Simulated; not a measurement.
# Tb6Ir2Co2, PBE: a self-consistent calculation at fixed positions

Program: an electronic-structure code (development build), plane waves with its own PAW datasets. The cell is a known structure type with other elements put in, then strained and with its atoms displaced. It was generated, and needn't be a real material.

## Input

Lengths are in Å, energies in eV and positions fractional. Keys for the starting density, mixing and convergence are left out.

```yaml
crystal:
  lattice:
    - [-0.046988, 3.587567, -0.076502]
    - [6.601383, -1.876418, -0.051412]
    - [3.17888, 0.142435, -9.003232]
  atoms:
    - { symbol: Tb, position: [0.383229, 0.737895, 0.998331] }
    - { symbol: Tb, position: [0.628415, 0.266365, 0.997544] }
    - { symbol: Tb, position: [0.368255, 0.728824, 0.372746] }
    - { symbol: Tb, position: [0.633102, 0.286946, 0.624052] }
    - { symbol: Tb, position: [0.098027, 0.200204, 0.324757] }
    - { symbol: Tb, position: [0.896718, 0.78543, 0.677343] }
    - { symbol: Ir, position: [0.047937, 0.075881, 0.85635] }
    - { symbol: Ir, position: [0.957131, 0.91945, 0.136426] }
    - { symbol: Co, position: [0.241182, 0.476862, 0.761208] }
    - { symbol: Co, position: [0.759306, 0.521525, 0.24539] }
kpoints:
  mp_grid: { grid: [5, 3, 2], shift: [0.5, 0.0, 0.5] }
magnetization:
  spin_polarized: false
scf:
  occupations: { method: fermi_dirac }
  lower_state_search: "off"
hamiltonian:
  pseudopotentials: { kind: paw }
  xc: pbe
basis:
  ecutwfc: 420
```

## Result

- Free energy: -93757.5392 eV per cell, -9375.7539 eV per atom (its zero depends on the PAW datasets)
- Energy extrapolated to zero smearing: -93755.2757 eV per cell
- Valence electrons: 182
- k-points at the start of the run: 15
- Spin: not polarised

Electrons near each atom are the smooth valence density's integral over a sphere (radii in Å: Tb 1.40, Ir 1.40, Co 1.39). The spheres may overlap, only waves up to 11 Å⁻¹ are summed, and the values aren't ionic charges.

| Atom | Electrons |
|---|---|
| Tb 1 | 17.15 |
| Tb 2 | 17.11 |
| Tb 3 | 17.04 |
| Tb 4 | 17.04 |
| Tb 5 | 17.02 |
| Tb 6 | 17.06 |
| Ir 7 | 16.30 |
| Ir 8 | 16.32 |
| Co 9 | 16.86 |
| Co 10 | 16.78 |

Long-wave Fourier components of the smooth valence density, as its integral over the cell times exp(-iG·r), in electrons:

| h k l | d, Å | Re | Im |
|---|---|---|---|
| 0 0 1 | 8.953 | 16.6 | 0.75 |
| 0 1 1 | 6.178 | 22.5 | -1.34 |
| 0 1 0 | 6.169 | -5.15 | 0.97 |
| 0 0 2 | 4.476 | -23.0 | 2.00 |
| 0 1 2 | 4.425 | 23.9 | 0.79 |
| 0 1 -1 | 4.415 | 2.17 | 2.02 |
| 1 -1 0 | 3.478 | 12.8 | -1.60 |
| 1 0 0 | 3.407 | 7.99 | 0.74 |
| 1 0 1 | 3.338 | 3.11 | -0.28 |
| 1 -1 -1 | 3.306 | 1.60 | 0.42 |
| 0 2 1 | 3.288 | -0.70 | 0.49 |
| 1 -1 1 | 3.181 | -2.15 | 1.95 |
| 0 1 3 | 3.148 | 10.7 | -1.01 |
| 0 1 -2 | 3.142 | 11.1 | -1.29 |

This state isn't known to be the ground state.
